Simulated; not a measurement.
# Tb2Tl4P4, a composed functional: a self-consistent calculation at fixed positions

Program: an electronic-structure code (development build), plane waves with its own PAW datasets. The cell is a known structure type with other elements put in, at an estimated volume. It was generated, and needn't be a real material.

## Input

Lengths are in Å, energies in eV and positions fractional. Keys for the starting density, mixing and convergence are left out.

```yaml
crystal:
  lattice:
    - [2.067631, 3.581238, 0.0]
    - [-2.067631, 3.581238, 0.0]
    - [0.0, 0.0, 17.898221]
  atoms:
    - { symbol: Tb, position: [0.0, 0.0, 0.5] }
    - { symbol: Tb, position: [0.0, 0.0, 0.0] }
    - { symbol: Tl, position: [0.6667, 0.6666, 0.32934] }
    - { symbol: Tl, position: [0.3334, 0.3333, 0.82934] }
    - { symbol: Tl, position: [0.6667, 0.6666, 0.17066] }
    - { symbol: Tl, position: [0.3333, 0.3333, 0.67066] }
    - { symbol: P, position: [0.3333, 0.3334, 0.39679] }
    - { symbol: P, position: [0.6666, 0.6667, 0.89679] }
    - { symbol: P, position: [0.3333, 0.3334, 0.10321] }
    - { symbol: P, position: [0.6667, 0.6667, 0.60321] }
kpoints:
  mp_grid: { grid: [5, 5, 1], shift: [0.0, 0.0, 0.5] }
magnetization:
  spin_polarized: false
scf:
  occupations: { method: cold, width: 0.0418 }
  lower_state_search: "off"
hamiltonian:
  pseudopotentials: { kind: paw }
  xc: { exchange: { slater: 0.24, rpbe: 0.76 }, correlation: lyp }
basis:
  ecutwfc: 420
```

## Result

- Free energy: -68120.9065 eV per cell, -6812.0906 eV per atom (its zero depends on the PAW datasets)
- Energy extrapolated to zero smearing: -68120.9000 eV per cell
- Valence electrons: 110
- k-points at the start of the run: 9
- Spin: not polarised

Electrons near each atom are the smooth valence density's integral over a sphere (radii in Å: Tb 1.40, Tl 1.40, P 1.39). The spheres may overlap, only waves up to 11 Å⁻¹ are summed, and the values aren't ionic charges.

| Atom | Electrons |
|---|---|
| Tb 1 | 16.82 |
| Tb 2 | 16.82 |
| Tl 3 | 11.37 |
| Tl 4 | 11.37 |
| Tl 5 | 11.37 |
| Tl 6 | 11.37 |
| P 7 | 4.52 |
| P 8 | 4.52 |
| P 9 | 4.52 |
| P 10 | 4.52 |

Long-wave Fourier components of the smooth valence density, as its integral over the cell times exp(-iG·r), in electrons:

| h k l | d, Å | Re | Im |
|---|---|---|---|
| 0 0 2 | 8.949 | 14.3 | 0.00 |
| 0 0 4 | 4.475 | 2.86 | 0.00 |
| 0 1 0 | 3.581 | 4.76 | 0.00 |
| 1 0 0 | 3.581 | 4.77 | 0.00 |
| 1 1 0 | 3.581 | 4.77 | 0.00 |
| 0 1 1 | 3.512 | 19.3 | 0.01 |
| 0 1 -1 | 3.512 | -19.3 | -0.01 |
| 1 0 1 | 3.512 | 19.3 | 0.00 |
| 1 0 -1 | 3.512 | -19.3 | 0.01 |
| 1 1 1 | 3.512 | -19.3 | 0.00 |
| 1 1 -1 | 3.512 | 19.3 | 0.01 |
| 0 1 2 | 3.325 | 32.2 | 0.00 |
| 0 1 -2 | 3.325 | 32.2 | 0.00 |
| 1 0 2 | 3.325 | 32.2 | -0.01 |

A later search on this cell and these settings reached a state 1.6 meV per atom lower, so the state above isn't the ground state.
